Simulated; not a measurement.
# As6Sn8, PBEsol: a self-consistent calculation at fixed positions

Program: an electronic-structure code (development build), plane waves with its own PAW datasets. The cell is a slab in vacuum. It was generated, and needn't be a real material.

## Input

Lengths are in Å, energies in eV and positions fractional. Keys for the starting density, mixing and convergence are left out.

```yaml
crystal:
  lattice:
    - [11.699862, 0.0, 0.0]
    - [0.438389, -4.022056, 0.0]
    - [0.0, 0.0, 14.784479]
  atoms:
    - { symbol: As, position: [0.991249, 0.85822, 0.072052] }
    - { symbol: As, position: [0.940196, 0.308584, 0.308246] }
    - { symbol: Sn, position: [0.408891, 0.616811, 0.115003] }
    - { symbol: Sn, position: [0.3545, 0.194032, 0.368365] }
    - { symbol: Sn, position: [0.572845, 0.102703, 0.059064] }
    - { symbol: Sn, position: [0.533285, 0.617374, 0.283613] }
    - { symbol: Sn, position: [0.837227, 0.417262, 0.147703] }
    - { symbol: Sn, position: [0.783638, 0.987461, 0.388414] }
    - { symbol: Sn, position: [0.132749, 0.233077, 0.029415] }
    - { symbol: Sn, position: [0.109393, 0.783022, 0.254883] }
    - { symbol: As, position: [0.265466, 0.255761, 0.18945] }
    - { symbol: As, position: [0.218802, 0.769402, 0.413197] }
    - { symbol: As, position: [0.662443, 0.047834, 0.207683] }
    - { symbol: As, position: [0.652812, 0.535112, 0.456632] }
kpoints:
  mp_grid: { grid: [2, 5, 1], shift: [0.5, 0.0, 0.0] }
magnetization:
  spin_polarized: false
scf:
  occupations: { method: fermi_dirac }
  lower_state_search: "off"
hamiltonian:
  pseudopotentials: { kind: paw }
  xc: pbesol
basis:
  ecutwfc: 420
```

## Result

- Free energy: -76472.3483 eV per cell, -5462.3106 eV per atom (its zero depends on the PAW datasets)
- Energy extrapolated to zero smearing: -76472.2265 eV per cell
- Valence electrons: 202
- k-points at the start of the run: 5
- Spin: not polarised

Electrons near each atom are the smooth valence density's integral over a sphere (radii in Å: As 1.40, Sn 1.40). The spheres may overlap, only waves up to 11 Å⁻¹ are summed, and the values aren't ionic charges.

| Atom | Electrons |
|---|---|
| As 1 | 14.05 |
| As 2 | 13.97 |
| Sn 3 | 12.30 |
| Sn 4 | 12.25 |
| Sn 5 | 12.29 |
| Sn 6 | 12.22 |
| Sn 7 | 12.15 |
| Sn 8 | 12.17 |
| Sn 9 | 12.20 |
| Sn 10 | 12.16 |
| As 11 | 14.05 |
| As 12 | 13.98 |
| As 13 | 14.21 |
| As 14 | 13.83 |

Long-wave Fourier components of the smooth valence density, as its integral over the cell times exp(-iG·r), in electrons:

| h k l | d, Å | Re | Im |
|---|---|---|---|
| 0 0 1 | 14.784 | 12.1 | -133 |
| 1 0 0 | 11.631 | -1.86 | -1.36 |
| 1 0 1 | 9.141 | 9.53 | -6.74 |
| 1 0 -1 | 9.141 | 11.1 | -9.80 |
| 0 0 2 | 7.392 | -9.42 | -5.47 |
| 1 0 2 | 6.239 | 0.62 | -0.17 |
| 1 0 -2 | 6.239 | -1.27 | 0.00 |
| 2 0 0 | 5.816 | -8.04 | -16.3 |
| 2 0 1 | 5.412 | 29.4 | 2.14 |
| 2 0 -1 | 5.412 | 30.8 | -8.97 |
| 0 0 3 | 4.928 | 5.20 | -39.5 |
| 2 0 2 | 4.571 | -2.36 | -29.9 |
| 2 0 -2 | 4.571 | 0.30 | 3.48 |
| 1 0 3 | 4.538 | 14.7 | -7.38 |

This state isn't known to be the ground state.
